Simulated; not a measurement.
# Cd2Se4O10, a composed functional: a self-consistent calculation at fixed positions

Program: an electronic-structure code (development build), plane waves with its own PAW datasets. The cell is strained, with displaced atoms. It was generated, and needn't be a real material.

## Input

Lengths are in Å, energies in eV and positions fractional. Keys for the starting density, mixing and convergence are left out.

```yaml
crystal:
  lattice:
    - [3.988397, 5.611985, 0.049803]
    - [3.982464, -5.607779, -0.007033]
    - [2.90589, -0.024792, -5.205039]
  atoms:
    - { symbol: Cd, position: [0.597372, 0.3963, 0.743559] }
    - { symbol: Cd, position: [0.404415, 0.58752, 0.243187] }
    - { symbol: Se, position: [0.270947, 0.980596, 0.381071] }
    - { symbol: Se, position: [0.989288, 0.714754, 0.135202] }
    - { symbol: Se, position: [0.700123, 0.997927, 0.644992] }
    - { symbol: Se, position: [0.027604, 0.309104, 0.862172] }
    - { symbol: O, position: [0.472243, 0.935295, 0.275075] }
    - { symbol: O, position: [0.067043, 0.517448, 0.221748] }
    - { symbol: O, position: [0.543279, 0.092756, 0.720856] }
    - { symbol: O, position: [0.895476, 0.442798, 0.799284] }
    - { symbol: O, position: [0.418961, 0.266292, 0.190527] }
    - { symbol: O, position: [0.720929, 0.603279, 0.303366] }
    - { symbol: O, position: [0.600751, 0.749335, 0.807773] }
    - { symbol: O, position: [0.301261, 0.418524, 0.679801] }
    - { symbol: O, position: [0.126048, 0.927736, 0.241501] }
    - { symbol: O, position: [0.944016, 0.086291, 0.714427] }
kpoints:
  mp_grid: { grid: [3, 3, 4], shift: [0.5, 0.0, 0.5] }
magnetization:
  spin_polarized: false
scf:
  occupations: { method: fermi_dirac }
  lower_state_search: "off"
hamiltonian:
  pseudopotentials: { kind: paw }
  xc: { exchange: slater, correlation: pbe }
basis:
  ecutwfc: 420
```

## Result

- Free energy: -42965.1144 eV per cell, -2685.3197 eV per atom (its zero depends on the PAW datasets)
- Energy extrapolated to zero smearing: -42965.1144 eV per cell
- Valence electrons: 164
- k-points at the start of the run: 18
- Spin: not polarised

Electrons near each atom are the smooth valence density's integral over a sphere (radii in Å: Cd 1.40, Se 1.40, O 0.95). The spheres may overlap, only waves up to 11 Å⁻¹ are summed, and the values aren't ionic charges.

| Atom | Electrons |
|---|---|
| Cd 1 | 18.84 |
| Cd 2 | 18.68 |
| Se 3 | 18.50 |
| Se 4 | 17.03 |
| Se 5 | 18.56 |
| Se 6 | 17.02 |
| O 7 | 5.91 |
| O 8 | 5.75 |
| O 9 | 6.08 |
| O 10 | 5.92 |
| O 11 | 5.68 |
| O 12 | 5.77 |
| O 13 | 5.98 |
| O 14 | 5.73 |
| O 15 | 6.12 |
| O 16 | 5.64 |

Long-wave Fourier components of the smooth valence density, as its integral over the cell times exp(-iG·r), in electrons:

| h k l | d, Å | Re | Im |
|---|---|---|---|
| 1 0 0 | 5.942 | -11.9 | -1.47 |
| 0 1 0 | 5.912 | -10.3 | -1.10 |
| 1 -1 0 | 5.610 | -1.25 | -2.25 |
| 0 0 1 | 5.220 | -0.86 | 1.04 |
| 0 1 1 | 5.099 | 22.3 | 1.56 |
| 1 0 1 | 5.073 | -23.0 | -0.92 |
| 1 1 1 | 3.899 | -7.39 | -0.55 |
| 1 -1 -1 | 3.841 | 22.8 | 1.85 |
| 1 -1 1 | 3.803 | -23.1 | -0.21 |
| 1 1 0 | 3.490 | 3.94 | -0.30 |
| 1 0 -1 | 3.312 | 56.5 | 1.90 |
| 2 -1 0 | 3.304 | -15.8 | -2.85 |
| 0 1 -1 | 3.294 | -60.5 | -0.41 |
| 1 -2 0 | 3.288 | -19.9 | -4.75 |

This state isn't known to be the ground state.
